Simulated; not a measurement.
# Tl2Ta2S4, r2SCAN: a self-consistent calculation at fixed positions

Program: an electronic-structure code (development build), plane waves with its own PAW datasets. The cell is a known structure type with other elements put in, at an estimated volume, with no exact symmetry. It was generated, and needn't be a real material.

## Input

Lengths are in Å, energies in eV and positions fractional. Keys for the starting density, mixing and convergence are left out.

```yaml
crystal:
  lattice:
    - [0.00247689, -0.00239583, 6.22292204]
    - [3.90723584, -3.90421353, 3.11451886]
    - [3.90490206, 3.90435664, -3.11141048]
  atoms:
    - { symbol: Tl, position: [0.25592, 0.996272, 0.006963] }
    - { symbol: Tl, position: [0.749134, 0.000686, 0.993618] }
    - { symbol: Ta, position: [0.757299, 0.495916, 0.501431] }
    - { symbol: Ta, position: [0.253266, 0.500153, 0.49794] }
    - { symbol: S, position: [0.661808, 0.499802, 0.825184] }
    - { symbol: S, position: [0.154114, 0.181296, 0.502321] }
    - { symbol: S, position: [0.343127, 0.497824, 0.181993] }
    - { symbol: S, position: [0.858276, 0.80799, 0.508032] }
kpoints:
  mp_grid: { grid: [4, 3, 3], shift: [0.5, 0.0, 0.0] }
magnetization:
  spin_polarized: false
scf:
  occupations: { method: cold, width: 0.0113 }
  lower_state_search: "off"
hamiltonian:
  pseudopotentials: { kind: paw }
  xc: r2scan
basis:
  ecutwfc: 500
```

## Result

- Free energy: -46434.0819 eV per cell, -5804.2602 eV per atom (its zero depends on the PAW datasets)
- Energy extrapolated to zero smearing: -46434.0819 eV per cell
- Valence electrons: 76
- k-points at the start of the run: 18
- Spin: not polarised

Electrons near each atom are the smooth valence density's integral over a sphere (radii in Å: Tl 1.40, Ta 1.40, S 1.32). The spheres may overlap, only waves up to 11 Å⁻¹ are summed, and the values aren't ionic charges.

| Atom | Electrons |
|---|---|
| Tl 1 | 11.20 |
| Tl 2 | 11.20 |
| Ta 3 | 11.46 |
| Ta 4 | 11.47 |
| S 5 | 5.49 |
| S 6 | 5.54 |
| S 7 | 5.53 |
| S 8 | 5.58 |

Long-wave Fourier components of the smooth valence density, as its integral over the cell times exp(-iG·r), in electrons:

| h k l | d, Å | Re | Im |
|---|---|---|---|
| 0 0 1 | 5.522 | -5.10 | 0.14 |
| 0 1 0 | 5.522 | -5.55 | 0.00 |
| 1 1 0 | 4.869 | 0.11 | -0.01 |
| 1 1 -1 | 4.868 | 0.39 | 0.06 |
| 1 0 -1 | 4.865 | -0.16 | 0.06 |
| 1 0 0 | 4.864 | 0.34 | -0.14 |
| 0 1 1 | 3.906 | 28.0 | 0.41 |
| 0 1 -1 | 3.903 | 28.3 | 0.11 |
| 2 1 -1 | 3.111 | -16.7 | 1.01 |
| 1 2 0 | 3.047 | -8.42 | -0.16 |
| 1 1 1 | 3.047 | 7.57 | -0.28 |
| 1 2 -1 | 3.046 | 9.33 | 0.38 |
| 1 0 -2 | 3.046 | 9.31 | 0.24 |
| 1 1 -2 | 3.046 | -7.00 | -0.38 |

This state isn't known to be the ground state.
